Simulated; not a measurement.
# O4Na2Mn2, a composed functional: a self-consistent calculation at fixed positions

Program: an electronic-structure code (development build), plane waves with its own PAW datasets. The cell is a slab in vacuum. It was generated, and needn't be a real material.

## Input

Lengths are in Å, energies in eV and positions fractional. Keys for the starting density, mixing and convergence are left out.

```yaml
crystal:
  lattice:
    - [2.851374, 0.0, 0.0]
    - [0.008549, -4.740928, 0.0]
    - [0.0, 0.0, 21.68755901]
  atoms:
    - { symbol: O, position: [0.266962, 0.766992, 0.40466012] }
    - { symbol: O, position: [0.675153, 0.241035, 0.60048355] }
    - { symbol: Na, position: [0.222765, 0.225796, 0.39192977] }
    - { symbol: Na, position: [0.766809, 0.729544, 0.60807023] }
    - { symbol: O, position: [0.277411, 0.797315, 0.52566691] }
    - { symbol: O, position: [0.756436, 0.24773, 0.48200736] }
    - { symbol: Mn, position: [0.257397, 0.228495, 0.5351966] }
    - { symbol: Mn, position: [0.755986, 0.747611, 0.46558996] }
kpoints:
  mp_grid: { grid: [6, 4, 1], shift: [0.5, 0.5, 0.0] }
magnetization:
  spin_polarized: false
scf:
  occupations: { method: fermi_dirac }
  lower_state_search: "off"
hamiltonian:
  pseudopotentials: { kind: paw }
  xc: { exchange: { rpw86: 0.67, rpbe: 0.33 }, correlation: vwn5 }
efield:
  axis: 3
  dipole_correction: true
basis:
  ecutwfc: 420
```

## Result

- Free energy: -13216.1831 eV per cell, -1652.0229 eV per atom (its zero depends on the PAW datasets)
- Energy extrapolated to zero smearing: -13215.9829 eV per cell
- Valence electrons: 72
- k-points at the start of the run: 12
- Spin: not polarised

Electrons near each atom are the smooth valence density's integral over a sphere (radii in Å: O 0.95, Na 1.40, Mn 1.40). The spheres may overlap, only waves up to 11 Å⁻¹ are summed, and the values aren't ionic charges.

| Atom | Electrons |
|---|---|
| O 1 | 5.66 |
| O 2 | 5.64 |
| Na 3 | 8.38 |
| Na 4 | 8.40 |
| O 5 | 5.75 |
| O 6 | 5.78 |
| Mn 7 | 15.53 |
| Mn 8 | 15.08 |

Long-wave Fourier components of the smooth valence density, as the integral over the cell of the density times exp(-iG·r), in electrons:

| h k l | d, Å | Re | Im |
|---|---|---|---|
| 0 0 1 | 21.688 | -64.5 | 0.52 |
| 0 0 2 | 10.844 | 45.2 | -0.81 |
| 0 0 3 | 7.229 | -21.9 | 0.77 |
| 0 0 4 | 5.422 | 2.94 | -0.50 |
| 0 1 0 | 4.741 | 4.26 | -0.07 |
| 0 1 1 | 4.632 | -2.94 | -0.82 |
| 0 1 -1 | 4.632 | -5.00 | 0.81 |
| 0 1 2 | 4.344 | -0.12 | 1.18 |
| 0 1 -2 | 4.344 | 6.52 | -0.86 |
| 0 0 5 | 4.338 | 6.01 | 0.25 |
| 0 1 3 | 3.965 | 5.14 | -0.51 |
| 0 1 -3 | 3.965 | -9.56 | 0.12 |
| 0 0 6 | 3.615 | -4.63 | -0.23 |
| 0 1 4 | 3.569 | -11.1 | -1.18 |

This state isn't known to be the ground state. Spin polarisation was switched off, and a magnetic state may lie much lower.
